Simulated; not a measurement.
# V2F4, r2SCAN: a self-consistent calculation at fixed positions

Program: an electronic-structure code (development build), plane waves with its own PAW datasets. The cell is a known structure type with other elements put in, at an estimated volume. It was generated, and needn't be a real material.

## Input

Lengths are in Å, energies in eV and positions fractional. Keys for the starting density, mixing and convergence are left out.

```yaml
crystal:
  lattice:
    - [4.77809133, 0.0, 0.0]
    - [0.0, 3.07405379, 0.0]
    - [-0.15292825, 0.0, 4.89340723]
  atoms:
    - { symbol: V, position: [0.0, 0.0, 0.0] }
    - { symbol: F, position: [0.761, 0.5, 0.206] }
    - { symbol: F, position: [0.239, 0.5, 0.794] }
    - { symbol: F, position: [0.726, 0.0, 0.704] }
    - { symbol: F, position: [0.274, 0.0, 0.296] }
    - { symbol: V, position: [0.5, 0.5, 0.5] }
kpoints:
  mp_grid: { grid: [4, 6, 4], shift: [0.0, 0.0, 0.5] }
magnetization:
  spin_polarized: false
scf:
  occupations: { method: methfessel_paxton, width: 0.0114 }
  lower_state_search: "off"
hamiltonian:
  pseudopotentials: { kind: paw }
  xc: r2scan
basis:
  ecutwfc: 500
```

## Result

- Free energy: -9074.8449 eV per cell, -1512.4741 eV per atom (its zero depends on the PAW datasets)
- Energy extrapolated to zero smearing: -9074.8448 eV per cell
- Valence electrons: 54
- k-points at the start of the run: 32
- Spin: not polarised

Electrons near each atom are the smooth valence density's integral over a sphere (radii in Å: V 1.40, F 0.96). The spheres may overlap, only waves up to 11 Å⁻¹ are summed, and the values aren't ionic charges.

| Atom | Electrons |
|---|---|
| V 1 | 12.38 |
| F 2 | 6.77 |
| F 3 | 6.77 |
| F 4 | 6.79 |
| F 5 | 6.79 |
| V 6 | 12.49 |

Long-wave Fourier components of the smooth valence density, as its integral over the cell times exp(-iG·r), in electrons:

| h k l | d, Å | Re | Im |
|---|---|---|---|
| 0 0 1 | 4.893 | -0.14 | 0.00 |
| 1 0 0 | 4.776 | -1.03 | 0.00 |
| 1 0 -1 | 3.473 | 18.8 | 0.00 |
| 1 0 1 | 3.366 | 18.8 | 0.00 |
| 0 1 0 | 3.074 | -0.03 | 0.00 |
| 0 1 1 | 2.603 | 9.37 | 0.00 |
| 0 1 -1 | 2.603 | 9.37 | 0.00 |
| 1 1 0 | 2.585 | 12.7 | 0.00 |
| 1 -1 0 | 2.585 | 12.7 | 0.00 |
| 0 0 2 | 2.447 | -1.88 | 0.00 |
| 2 0 0 | 2.388 | -4.27 | 0.00 |
| 1 1 -1 | 2.302 | 17.7 | 0.00 |
| 1 -1 -1 | 2.302 | 17.7 | 0.00 |
| 1 1 1 | 2.270 | -17.0 | 0.00 |

This state isn't known to be the ground state.
